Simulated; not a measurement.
# Li4Al4O8, PBE: a self-consistent calculation at fixed positions

Program: an electronic-structure code (development build), plane waves with its own PAW datasets. The cell is strained, with displaced atoms. It was generated, and needn't be a real material.

## Input

Lengths are in Å, energies in eV and positions fractional. Keys for the starting density, mixing and convergence are left out.

```yaml
crystal:
  lattice:
    - [5.340886, 0.033848, 0.006157]
    - [0.033848, 5.303709, -0.001455]
    - [0.007546, -0.001783, 6.522712]
  atoms:
    - { symbol: Li, position: [0.82354, 0.841412, 0.979154] }
    - { symbol: Li, position: [0.667542, 0.295947, 0.277559] }
    - { symbol: Li, position: [0.1969, 0.224032, 0.503486] }
    - { symbol: Li, position: [0.344717, 0.67702, 0.752113] }
    - { symbol: Al, position: [0.20722, 0.169385, 0.009808] }
    - { symbol: Al, position: [0.298205, 0.689169, 0.265894] }
    - { symbol: Al, position: [0.822173, 0.795368, 0.492028] }
    - { symbol: Al, position: [0.709207, 0.343616, 0.747659] }
    - { symbol: O, position: [0.348767, 0.286677, 0.777726] }
    - { symbol: O, position: [0.18308, 0.852019, 0.02076] }
    - { symbol: O, position: [0.651128, 0.69281, 0.276699] }
    - { symbol: O, position: [0.820882, 0.143501, 0.531284] }
    - { symbol: O, position: [0.820574, 0.248086, 0.946003] }
    - { symbol: O, position: [0.759904, 0.652204, 0.716679] }
    - { symbol: O, position: [0.15944, 0.785601, 0.47021] }
    - { symbol: O, position: [0.27959, 0.376664, 0.205466] }
kpoints:
  mp_grid: { grid: [4, 4, 3], shift: [0.5, 0.5, 0.5] }
magnetization:
  spin_polarized: false
scf:
  occupations: { method: fermi_dirac }
  lower_state_search: "off"
hamiltonian:
  pseudopotentials: { kind: paw }
  xc: pbe
basis:
  ecutwfc: 420
```

## Result

- Free energy: -7528.1541 eV per cell, -470.5096 eV per atom (its zero depends on the PAW datasets)
- Energy extrapolated to zero smearing: -7528.1541 eV per cell
- Valence electrons: 72
- k-points at the start of the run: 24
- Spin: not polarised

Electrons near each atom are the smooth valence density's integral over a sphere (radii in Å: Li 1.40, Al 1.40, O 0.95). The spheres may overlap, only waves up to 11 Å⁻¹ are summed, and the values aren't ionic charges.

| Atom | Electrons |
|---|---|
| Li 1 | 3.15 |
| Li 2 | 2.99 |
| Li 3 | 3.03 |
| Li 4 | 2.91 |
| Al 5 | 4.01 |
| Al 6 | 4.57 |
| Al 7 | 4.30 |
| Al 8 | 5.21 |
| O 9 | 5.76 |
| O 10 | 5.81 |
| O 11 | 5.77 |
| O 12 | 5.77 |
| O 13 | 5.86 |
| O 14 | 5.91 |
| O 15 | 5.89 |
| O 16 | 5.87 |

Long-wave Fourier components of the smooth valence density, as the integral over the cell of the density times exp(-iG·r), in electrons:

| h k l | d, Å | Re | Im |
|---|---|---|---|
| 0 0 1 | 6.523 | -0.34 | 1.62 |
| 1 0 0 | 5.341 | 2.60 | 0.37 |
| 0 1 0 | 5.303 | -2.72 | 0.07 |
| 1 0 1 | 4.137 | -5.23 | -1.21 |
| 1 0 -1 | 4.128 | 3.54 | -4.54 |
| 0 1 -1 | 4.116 | -4.50 | -4.22 |
| 0 1 1 | 4.114 | 3.69 | -2.31 |
| 1 1 0 | 3.787 | 7.86 | 1.55 |
| 1 -1 0 | 3.739 | 7.03 | -1.72 |
| 1 1 1 | 3.277 | 0.33 | -2.12 |
| 1 1 -1 | 3.273 | -0.01 | 0.16 |
| 0 0 2 | 3.261 | -0.17 | 1.71 |
| 1 -1 1 | 3.247 | 3.16 | -2.74 |
| 1 -1 -1 | 3.241 | -4.10 | -1.53 |

This state isn't known to be the ground state.
